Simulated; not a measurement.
# Cs2Pd2Cl6, r2SCAN with spin-orbit coupling: a self-consistent calculation at fixed positions

Program: an electronic-structure code (development build), plane waves with its own PAW datasets. The cell is a known structure type with other elements put in, at an estimated volume. It was generated, and needn't be a real material.

## Input

Lengths are in Å, energies in eV and positions fractional. Keys for the starting density, mixing and convergence are left out.

```yaml
crystal:
  lattice:
    - [0.0, 5.243593, 5.243593]
    - [5.243593, 0.0, 5.243593]
    - [5.243593, 5.243593, 0.0]
  atoms:
    - { symbol: Cs, position: [0.25, 0.25, 0.25] }
    - { symbol: Cs, position: [0.75, 0.75, 0.75] }
    - { symbol: Pd, position: [0.0, 0.0, 0.0] }
    - { symbol: Pd, position: [0.5, 0.5, 0.5] }
    - { symbol: Cl, position: [0.76, 0.24, 0.24] }
    - { symbol: Cl, position: [0.24, 0.76, 0.76] }
    - { symbol: Cl, position: [0.24, 0.76, 0.24] }
    - { symbol: Cl, position: [0.76, 0.24, 0.76] }
    - { symbol: Cl, position: [0.24, 0.24, 0.76] }
    - { symbol: Cl, position: [0.76, 0.76, 0.24] }
kpoints:
  mp_grid: { grid: [3, 3, 3], shift: [0.0, 0.0, 0.0] }
magnetization:
  noncollinear: true
  spin_orbit: true
scf:
  occupations: { method: fermi_dirac }
hamiltonian:
  pseudopotentials: { kind: paw_fr }
  xc: r2scan
basis:
  ecutwfc: 500
```

## Result

- Free energy: -31815.0423 eV per cell, -3181.5042 eV per atom (its zero depends on the PAW datasets)
- Energy extrapolated to zero smearing: -31814.9939 eV per cell
- Valence electrons: 96
- k-points at the start of the run: 4
- Spin: spinor wavefunctions, with every site's spin moment under 0.01 μB

Electrons near each atom are the smooth valence density's integral over a sphere (radii in Å: Cs 1.40, Pd 1.40, Cl 1.28). The spheres may overlap, only waves up to 11 Å⁻¹ are summed, and the values aren't ionic charges.

| Atom | Electrons |
|---|---|
| Cs 1 | 6.67 |
| Cs 2 | 6.67 |
| Pd 3 | 16.99 |
| Pd 4 | 16.79 |
| Cl 5 | 6.17 |
| Cl 6 | 6.17 |
| Cl 7 | 6.17 |
| Cl 8 | 6.17 |
| Cl 9 | 6.17 |
| Cl 10 | 6.17 |

Long-wave Fourier components of the smooth valence density, as its integral over the cell times exp(-iG·r), in electrons:

| h k l | d, Å | Re | Im |
|---|---|---|---|
| 0 0 1 | 6.055 | 2.21 | 0.00 |
| 0 1 0 | 6.055 | 2.21 | 0.00 |
| 1 0 0 | 6.055 | 2.21 | 0.00 |
| 1 1 1 | 6.055 | 2.21 | 0.00 |
| 0 1 1 | 5.244 | 29.8 | 0.00 |
| 1 0 1 | 5.244 | 29.8 | 0.00 |
| 1 1 0 | 5.244 | 29.8 | 0.00 |
| 0 1 -1 | 3.708 | 26.0 | 0.00 |
| 1 0 -1 | 3.708 | 26.0 | 0.00 |
| 1 1 2 | 3.708 | 26.0 | 0.00 |
| 1 2 1 | 3.708 | 26.0 | 0.00 |
| 1 -1 0 | 3.708 | 26.0 | 0.00 |
| 2 1 1 | 3.708 | 26.0 | 0.00 |
| 1 1 -1 | 3.162 | -0.55 | 0.00 |

A later search on this cell and these settings reached a lower state, so the state above isn't the ground state.
